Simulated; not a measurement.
# Se4Cu2Al2, r2SCAN: a self-consistent calculation at fixed positions

Program: an electronic-structure code (development build), plane waves with its own PAW datasets. The cell is strained, with displaced atoms. It was generated, and needn't be a real material.

## Input

Lengths are in Å, energies in eV and positions fractional. Keys for the starting density, mixing and convergence are left out.

```yaml
crystal:
  lattice:
    - [-0.042256, 5.627418, 0.027884]
    - [5.724473, -0.042256, -0.033377]
    - [2.873559, 2.765472, -5.625832]
  atoms:
    - { symbol: Se, position: [0.414339, 0.385988, 0.770389] }
    - { symbol: Se, position: [0.693868, 0.122373, 0.21204] }
    - { symbol: Se, position: [0.867766, 0.868907, 0.772095] }
    - { symbol: Se, position: [0.165638, 0.664578, 0.209577] }
    - { symbol: Cu, position: [0.042513, 0.983044, 0.981889] }
    - { symbol: Cu, position: [0.736188, 0.320561, 0.432118] }
    - { symbol: Al, position: [0.487348, 0.466358, 0.008697] }
    - { symbol: Al, position: [0.248836, 0.730523, 0.514332] }
kpoints:
  mp_grid: { grid: [4, 4, 3], shift: [0.0, 0.5, 0.5] }
magnetization:
  spin_polarized: false
scf:
  occupations: { method: fermi_dirac }
  lower_state_search: "off"
hamiltonian:
  pseudopotentials: { kind: paw }
  xc: r2scan
basis:
  ecutwfc: 500
```

## Result

- Free energy: -36259.7131 eV per cell, -4532.4641 eV per atom (its zero depends on the PAW datasets)
- Energy extrapolated to zero smearing: -36259.7130 eV per cell
- Valence electrons: 108
- k-points at the start of the run: 24
- Spin: not polarised

Electrons near each atom are the smooth valence density's integral over a sphere (radii in Å: Se 1.40, Cu 1.40, Al 1.40). The spheres may overlap, only waves up to 11 Å⁻¹ are summed, and the values aren't ionic charges.

| Atom | Electrons |
|---|---|
| Se 1 | 15.39 |
| Se 2 | 15.16 |
| Se 3 | 15.11 |
| Se 4 | 15.32 |
| Cu 5 | 18.84 |
| Cu 6 | 18.40 |
| Al 7 | 2.49 |
| Al 8 | 1.84 |

Long-wave Fourier components of the smooth valence density, as the integral over the cell of the density times exp(-iG·r), in electrons:

| h k l | d, Å | Re | Im |
|---|---|---|---|
| 0 0 1 | 5.623 | 12.2 | -4.54 |
| 0 1 1 | 5.125 | 17.1 | 16.2 |
| 0 1 0 | 5.077 | 9.83 | -9.08 |
| 1 0 0 | 5.051 | 13.2 | 15.1 |
| 1 0 1 | 5.013 | 22.2 | -20.1 |
| 1 -1 0 | 4.043 | 2.19 | -10.7 |
| 1 1 1 | 3.983 | 0.65 | -0.89 |
| 1 -1 -1 | 3.306 | 20.5 | -48.9 |
| 1 -1 1 | 3.259 | 29.0 | 53.0 |
| 1 1 2 | 3.252 | 21.7 | -35.5 |
| 1 1 0 | 3.248 | 42.9 | 35.4 |
| 0 1 2 | 3.152 | 19.1 | -11.8 |
| 1 0 -1 | 3.134 | 10.2 | -14.9 |
| 0 1 -1 | 3.119 | 25.3 | 12.8 |

This state isn't known to be the ground state.
